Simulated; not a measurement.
# Sc7Te2Pd2, PBE: a self-consistent calculation at fixed positions

Program: an electronic-structure code (development build), plane waves with its own PAW datasets. The cell is a known structure type with other elements put in, then strained and with its atoms displaced. It was generated, and needn't be a real material.

## Input

Lengths are in Å, energies in eV and positions fractional. Keys for the starting density, mixing and convergence are left out.

```yaml
crystal:
  lattice:
    - [-2.192544, 7.180421, 4.364973]
    - [3.802645, -0.123347, -0.041132]
    - [1.710157, 7.190608, -4.579653]
  atoms:
    - { symbol: Sc, position: [0.017715, 0.081899, 0.979847] }
    - { symbol: Te, position: [0.284096, 0.625102, 0.740781] }
    - { symbol: Sc, position: [0.919233, 0.259562, 0.42598] }
    - { symbol: Sc, position: [0.604537, 0.255199, 0.114862] }
    - { symbol: Pd, position: [0.715258, 0.987549, 0.859728] }
    - { symbol: Pd, position: [0.154249, 0.955023, 0.31704] }
    - { symbol: Sc, position: [0.31166, 0.790518, 0.051069] }
    - { symbol: Sc, position: [0.991203, 0.651494, 0.692217] }
    - { symbol: Sc, position: [0.295402, 0.503568, 0.461067] }
    - { symbol: Sc, position: [0.531198, 0.459506, 0.683482] }
    - { symbol: Te, position: [0.673781, 0.636036, 0.338675] }
kpoints:
  mp_grid: { grid: [3, 5, 3], shift: [0.0, 0.0, 0.5] }
magnetization:
  spin_polarized: false
scf:
  occupations: { method: gaussian, width: 0.0651 }
  lower_state_search: "off"
hamiltonian:
  pseudopotentials: { kind: paw }
  xc: pbe
basis:
  ecutwfc: 420
```

## Result

- Free energy: -42860.0552 eV per cell, -3896.3687 eV per atom (its zero depends on the PAW datasets)
- Energy extrapolated to zero smearing: -42860.0440 eV per cell
- Valence electrons: 145
- k-points at the start of the run: 23
- Spin: not polarised

Electrons near each atom are the smooth valence density's integral over a sphere (radii in Å: Sc 1.40, Te 1.40, Pd 1.40). The spheres may overlap, only waves up to 11 Å⁻¹ are summed, and the values aren't ionic charges.

| Atom | Electrons |
|---|---|
| Sc 1 | 9.59 |
| Te 2 | 14.68 |
| Sc 3 | 9.56 |
| Sc 4 | 9.56 |
| Pd 5 | 17.28 |
| Pd 6 | 17.47 |
| Sc 7 | 9.56 |
| Sc 8 | 9.64 |
| Sc 9 | 9.75 |
| Sc 10 | 9.89 |
| Te 11 | 14.33 |

Long-wave Fourier components of the smooth valence density, as its integral over the cell times exp(-iG·r), in electrons:

| h k l | d, Å | Re | Im |
|---|---|---|---|
| 0 0 1 | 7.669 | -4.05 | 2.90 |
| 1 0 0 | 7.459 | 0.40 | -5.18 |
| 1 0 1 | 7.171 | -8.09 | 4.65 |
| 1 0 -1 | 4.449 | -3.90 | 11.9 |
| 1 0 2 | 4.267 | -7.18 | 13.7 |
| 2 0 1 | 4.158 | -18.8 | 0.04 |
| 0 0 2 | 3.834 | -13.1 | 21.3 |
| 1 -1 0 | 3.731 | 3.00 | 9.17 |
| 2 0 0 | 3.729 | -17.7 | -18.1 |
| 0 1 1 | 3.610 | 19.9 | -14.2 |
| 2 0 2 | 3.586 | 19.1 | -7.62 |
| 1 -1 -1 | 3.521 | 12.5 | 15.1 |
| 0 1 0 | 3.462 | -0.11 | 13.4 |
| 2 -1 0 | 3.224 | -4.69 | 6.55 |

This state isn't known to be the ground state.
